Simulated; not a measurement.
# H8Ba4, r2SCAN with spin-orbit coupling: a self-consistent calculation at fixed positions

Program: an electronic-structure code (development build), plane waves with its own PAW datasets. The cell is strained, with displaced atoms. It was generated, and needn't be a real material.

## Input

Lengths are in Å, energies in eV and positions fractional. Keys for the starting density, mixing and convergence are left out.

```yaml
crystal:
  lattice:
    - [6.875207, -0.035617, 0.070581]
    - [-0.021857, 4.081237, -0.016575]
    - [0.081658, -0.03125, 7.77258]
  atoms:
    - { symbol: H, position: [0.064873, 0.339611, 0.178818] }
    - { symbol: H, position: [0.475738, 0.731152, 0.671472] }
    - { symbol: H, position: [0.567924, 0.25906, 0.381567] }
    - { symbol: H, position: [0.988095, 0.745561, 0.816954] }
    - { symbol: Ba, position: [0.244753, 0.25233, 0.87345] }
    - { symbol: Ba, position: [0.205787, 0.772624, 0.41624] }
    - { symbol: Ba, position: [0.79516, 0.23978, 0.568716] }
    - { symbol: Ba, position: [0.768467, 0.77067, 0.105227] }
    - { symbol: H, position: [0.664418, 0.208153, 0.930126] }
    - { symbol: H, position: [0.865149, 0.727882, 0.429191] }
    - { symbol: H, position: [0.210292, 0.262556, 0.537621] }
    - { symbol: H, position: [0.341397, 0.650545, 0.045318] }
kpoints:
  mp_grid: { grid: [3, 5, 3], shift: [0.0, 0.0, 0.0] }
magnetization:
  noncollinear: true
  spin_orbit: true
scf:
  occupations: { method: fermi_dirac, width: 0.0429 }
hamiltonian:
  pseudopotentials: { kind: paw_fr }
  xc: r2scan
basis:
  ecutwfc: 500
```

## Result

- Free energy: -23936.8398 eV per cell, -1994.7367 eV per atom (its zero depends on the PAW datasets)
- Energy extrapolated to zero smearing: -23936.8398 eV per cell
- Valence electrons: 48
- k-points at the start of the run: 23
- Spin: spinor wavefunctions, with every site's spin moment under 0.01 μB

Electrons near each atom are the smooth valence density's integral over a sphere (radii in Å: H 0.66, Ba 1.40). The spheres may overlap, only waves up to 11 Å⁻¹ are summed, and the values aren't ionic charges.

| Atom | Electrons |
|---|---|
| H 1 | 0.62 |
| H 2 | 0.60 |
| H 3 | 0.65 |
| H 4 | 0.63 |
| Ba 5 | 7.38 |
| Ba 6 | 7.43 |
| Ba 7 | 7.42 |
| Ba 8 | 7.34 |
| H 9 | 0.65 |
| H 10 | 0.73 |
| H 11 | 0.72 |
| H 12 | 0.65 |

Long-wave Fourier components of the smooth valence density, as its integral over the cell times exp(-iG·r), in electrons:

| h k l | d, Å | Re | Im |
|---|---|---|---|
| 0 0 1 | 7.771 | -2.72 | 0.34 |
| 1 0 0 | 6.874 | 5.24 | -0.38 |
| 1 0 1 | 5.202 | 0.40 | -0.78 |
| 1 0 -1 | 5.097 | -5.14 | 1.08 |
| 0 1 0 | 4.081 | 0.42 | -0.12 |
| 0 0 2 | 3.886 | 8.08 | 1.40 |
| 0 1 -1 | 3.625 | -9.21 | 0.79 |
| 0 1 1 | 3.601 | 7.81 | 0.97 |
| 1 -1 0 | 3.525 | 0.42 | 0.25 |
| 1 1 0 | 3.493 | -0.31 | 1.95 |
| 2 0 0 | 3.437 | -14.5 | 0.33 |
| 1 0 2 | 3.413 | 12.8 | 1.48 |
| 1 0 -2 | 3.353 | -11.2 | 1.47 |
| 1 -1 1 | 3.232 | 8.65 | 2.12 |

This state isn't known to be the ground state.
